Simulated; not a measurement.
# Lu4Cl5, PBE with spin-orbit coupling: a self-consistent calculation at fixed positions

Program: an electronic-structure code (development build), plane waves with its own PAW datasets. The cell is a known structure type with other elements put in, at an estimated volume. It was generated, and needn't be a real material.

## Input

Lengths are in Å, energies in eV and positions fractional. Keys for the starting density, mixing and convergence are left out.

```yaml
crystal:
  lattice:
    - [0.0, 3.63194, 0.0]
    - [8.376982, -1.81597, 0.0]
    - [1.734312, 0.0, -7.470462]
  atoms:
    - { symbol: Lu, position: [0.6388, 0.2776, 0.9288] }
    - { symbol: Lu, position: [0.3612, 0.7224, 0.0712] }
    - { symbol: Lu, position: [0.0001, 0.0002, 0.1979] }
    - { symbol: Lu, position: [0.9999, 0.9998, 0.8021] }
    - { symbol: Cl, position: [0.5, 0.0, 0.5] }
    - { symbol: Cl, position: [0.1722, 0.3444, 0.1755] }
    - { symbol: Cl, position: [0.8278, 0.6556, 0.8245] }
    - { symbol: Cl, position: [0.1678, 0.3356, 0.6553] }
    - { symbol: Cl, position: [0.8322, 0.6644, 0.3447] }
kpoints:
  mp_grid: { grid: [5, 3, 3], shift: [0.5, 0.5, 0.0] }
magnetization:
  noncollinear: true
  spin_orbit: true
scf:
  occupations: { method: fermi_dirac }
hamiltonian:
  pseudopotentials: { kind: paw_fr }
  xc: pbe
basis:
  ecutwfc: 420
```

## Result

- Free energy: -64408.7874 eV per cell, -7156.5319 eV per atom (its zero depends on the PAW datasets)
- Energy extrapolated to zero smearing: -64408.6977 eV per cell
- Valence electrons: 135
- k-points at the start of the run: 23
- Spin: spinor wavefunctions, with every site's spin moment under 0.01 μB

Electrons near each atom are the smooth valence density's integral over a sphere (radii in Å: Lu 1.40, Cl 1.28). The spheres may overlap, only waves up to 11 Å⁻¹ are summed, and the values aren't ionic charges.

| Atom | Electrons |
|---|---|
| Lu 1 | 22.89 |
| Lu 2 | 22.89 |
| Lu 3 | 22.92 |
| Lu 4 | 22.92 |
| Cl 5 | 6.22 |
| Cl 6 | 6.24 |
| Cl 7 | 6.24 |
| Cl 8 | 6.24 |
| Cl 9 | 6.24 |

Long-wave Fourier components of the smooth valence density, as its integral over the cell times exp(-iG·r), in electrons:

| h k l | d, Å | Re | Im |
|---|---|---|---|
| 0 1 0 | 8.160 | 31.6 | 0.00 |
| 0 0 1 | 7.471 | 49.0 | 0.00 |
| 0 1 1 | 6.260 | 21.0 | 0.00 |
| 0 1 -1 | 4.978 | -15.3 | 0.00 |
| 0 2 0 | 4.080 | -0.95 | 0.00 |
| 0 2 1 | 3.979 | -29.2 | 0.00 |
| 0 0 2 | 3.735 | -9.99 | 0.00 |
| 0 1 2 | 3.731 | -8.52 | 0.00 |
| 1 0 0 | 3.545 | 17.4 | 0.00 |
| 1 -1 0 | 3.545 | 17.4 | 0.00 |
| 0 2 -1 | 3.282 | -17.5 | 0.00 |
| 1 0 1 | 3.266 | -18.0 | 0.00 |
| 1 -1 -1 | 3.266 | -18.0 | 0.00 |
| 1 0 -1 | 3.144 | 6.42 | 0.00 |

This state isn't known to be the ground state.
